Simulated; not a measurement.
# Nb8Ga20, PBE: a self-consistent calculation at fixed positions

Program: an electronic-structure code (development build), plane waves with its own PAW datasets. The cell is disordered. It was generated, and needn't be a real material.

## Input

Lengths are in Å, energies in eV and positions fractional. Keys for the starting density, mixing and convergence are left out.

```yaml
crystal:
  lattice:
    - [8.055702, 2.217468, 0.263937]
    - [-0.160867, 8.072774, -0.272876]
    - [0.163513, -1.554404, 7.9099]
  atoms:
    - { symbol: Nb, position: [0.871599, 0.101437, 0.034116] }
    - { symbol: Nb, position: [0.907793, 0.144811, 0.584476] }
    - { symbol: Nb, position: [0.23455, 0.919119, 0.93175] }
    - { symbol: Nb, position: [0.736617, 0.910855, 0.260819] }
    - { symbol: Nb, position: [0.22405, 0.545889, 0.351989] }
    - { symbol: Nb, position: [0.995692, 0.795422, 0.696492] }
    - { symbol: Nb, position: [0.628799, 0.430931, 0.509464] }
    - { symbol: Nb, position: [0.515767, 0.2373, 0.18239] }
    - { symbol: Ga, position: [0.069523, 0.889465, 0.217322] }
    - { symbol: Ga, position: [0.16572, 0.245312, 0.14785] }
    - { symbol: Ga, position: [0.240402, 0.00067, 0.571464] }
    - { symbol: Ga, position: [0.508771, 0.641154, 0.826446] }
    - { symbol: Ga, position: [0.003085, 0.591685, 0.102598] }
    - { symbol: Ga, position: [0.405142, 0.423626, 0.939708] }
    - { symbol: Ga, position: [0.77203, 0.705881, 0.933179] }
    - { symbol: Ga, position: [0.888735, 0.421699, 0.276052] }
    - { symbol: Ga, position: [0.634442, 0.511726, 0.129049] }
    - { symbol: Ga, position: [0.748605, 0.715596, 0.499226] }
    - { symbol: Ga, position: [0.584268, 0.125828, 0.576762] }
    - { symbol: Ga, position: [0.665528, 0.933795, 0.77821] }
    - { symbol: Ga, position: [0.389101, 0.128228, 0.811578] }
    - { symbol: Ga, position: [0.366716, 0.005113, 0.281732] }
    - { symbol: Ga, position: [0.355719, 0.706203, 0.140105] }
    - { symbol: Ga, position: [0.010602, 0.448866, 0.556894] }
    - { symbol: Ga, position: [0.302883, 0.274792, 0.514522] }
    - { symbol: Ga, position: [0.85304, 0.384161, 0.894458] }
    - { symbol: Ga, position: [0.457061, 0.738095, 0.430117] }
    - { symbol: Ga, position: [0.142984, 0.373034, 0.814761] }
kpoints:
  mp_grid: { grid: [3, 3, 3], shift: [0.0, 0.5, 0.5] }
magnetization:
  spin_polarized: false
scf:
  occupations: { method: fermi_dirac }
  lower_state_search: "off"
hamiltonian:
  pseudopotentials: { kind: paw }
  xc: pbe
basis:
  ecutwfc: 420
```

## Result

- Free energy: -112068.5549 eV per cell, -4002.4484 eV per atom (its zero depends on the PAW datasets)
- Energy extrapolated to zero smearing: -112068.2343 eV per cell
- Valence electrons: 364
- k-points at the start of the run: 14
- Spin: not polarised

Electrons near each atom are the smooth valence density's integral over a sphere (radii in Å: Nb 1.40, Ga 1.40). The spheres may overlap, only waves up to 11 Å⁻¹ are summed, and the values aren't ionic charges.

| Atom | Electrons |
|---|---|
| Nb 1 | 11.14 |
| Nb 2 | 11.11 |
| Nb 3 | 11.27 |
| Nb 4 | 11.15 |
| Nb 5 | 11.22 |
| Nb 6 | 11.17 |
| Nb 7 | 11.19 |
| Nb 8 | 11.21 |
| Ga 9 | 12.17 |
| Ga 10 | 12.16 |
| Ga 11 | 12.29 |
| Ga 12 | 12.15 |
| Ga 13 | 12.28 |
| Ga 14 | 12.33 |
| Ga 15 | 12.30 |
| Ga 16 | 12.33 |
| Ga 17 | 12.27 |
| Ga 18 | 12.32 |
| Ga 19 | 12.28 |
| Ga 20 | 12.27 |
| Ga 21 | 12.48 |
| Ga 22 | 12.34 |
| Ga 23 | 12.57 |
| Ga 24 | 12.34 |
| Ga 25 | 12.32 |
| Ga 26 | 12.30 |
| Ga 27 | 12.31 |
| Ga 28 | 12.28 |

Long-wave Fourier components of the smooth valence density, as its integral over the cell times exp(-iG·r), in electrons:

| h k l | d, Å | Re | Im |
|---|---|---|---|
| 1 0 0 | 8.091 | -7.74 | -4.93 |
| 0 0 1 | 7.841 | 5.46 | -9.50 |
| 0 1 0 | 7.617 | -11.5 | -3.22 |
| 1 1 0 | 6.407 | -29.8 | -17.9 |
| 0 1 -1 | 6.239 | -24.6 | -4.61 |
| 1 0 1 | 5.801 | -3.49 | -1.89 |
| 1 0 -1 | 5.474 | 16.6 | 1.98 |
| 1 1 -1 | 5.372 | 21.7 | 16.9 |
| 1 -1 0 | 4.959 | 7.78 | -9.60 |
| 0 1 1 | 4.920 | -2.96 | 16.9 |
| 1 1 1 | 4.632 | 10.9 | -19.9 |
| 1 -1 1 | 4.598 | 4.18 | 11.7 |
| 2 0 0 | 4.046 | -5.39 | 16.1 |
| 2 1 0 | 4.015 | -18.6 | -0.36 |

This state isn't known to be the ground state.
